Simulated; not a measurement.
# Rh2MnH, r2SCAN with spin-orbit coupling: a self-consistent calculation at fixed positions

Program: an electronic-structure code (development build), plane waves with its own PAW datasets. The cell is a known structure type with other elements put in, then strained and with its atoms displaced. It was generated, and needn't be a real material.

## Input

Lengths are in Å, energies in eV and positions fractional. Keys for the starting density, mixing and convergence are left out.

```yaml
crystal:
  lattice:
    - [0.01137, 2.77863, 2.775683]
    - [2.779141, 0.002565, 2.784488]
    - [2.775102, 2.783397, 0.006603]
  atoms:
    - { symbol: Rh, position: [0.270901, 0.229905, 0.253489] }
    - { symbol: Rh, position: [0.748952, 0.740861, 0.758429] }
    - { symbol: Mn, position: [0.000208, 0.011605, 0.986594] }
    - { symbol: H, position: [0.499844, 0.509411, 0.503879] }
kpoints:
  mp_grid: { grid: [6, 6, 6], shift: [0.5, 0.5, 0.5] }
magnetization:
  noncollinear: true
  spin_orbit: true
scf:
  occupations: { method: fermi_dirac, width: 0.03 }
hamiltonian:
  pseudopotentials: { kind: paw_fr }
  xc: r2scan
basis:
  ecutwfc: 500
```

## Result

- Free energy: -16733.1139 eV per cell, -4183.2785 eV per atom (its zero depends on the PAW datasets)
- Energy extrapolated to zero smearing: -16733.1042 eV per cell
- Valence electrons: 50
- k-points at the start of the run: 108
- Spin: spinor wavefunctions, with every site's spin moment under 0.01 μB

Electrons near each atom are the smooth valence density's integral over a sphere (radii in Å: Rh 1.40, Mn 1.40, H 0.66). The spheres may overlap, only waves up to 11 Å⁻¹ are summed, and the values aren't ionic charges.

| Atom | Electrons |
|---|---|
| Rh 1 | 16.58 |
| Rh 2 | 16.57 |
| Mn 3 | 15.44 |
| H 4 | 0.50 |

Long-wave Fourier components of the smooth valence density, as its integral over the cell times exp(-iG·r), in electrons:

| h k l | d, Å | Re | Im |
|---|---|---|---|
| 1 1 1 | 3.213 | 10.6 | 0.16 |
| 0 1 0 | 3.209 | 10.9 | -0.68 |
| 0 0 1 | 3.203 | 10.5 | 0.91 |
| 1 0 0 | 3.196 | 8.61 | 0.08 |
| 1 0 1 | 2.780 | -9.41 | 2.82 |
| 1 1 0 | 2.777 | -9.50 | -1.37 |
| 0 1 1 | 2.771 | -9.41 | -1.03 |
| 1 2 1 | 1.967 | 20.6 | 0.57 |
| 0 1 -1 | 1.965 | 20.4 | 0.51 |
| 1 1 2 | 1.965 | 20.5 | 0.06 |
| 2 1 1 | 1.964 | 20.5 | -0.87 |
| 1 -1 0 | 1.960 | 20.3 | -1.42 |
| 1 0 -1 | 1.956 | 20.4 | -0.93 |
| 2 1 2 | 1.677 | 5.03 | 0.69 |

A later search on this cell and these settings reached a state 311 meV per atom lower, so the state above isn't the ground state.
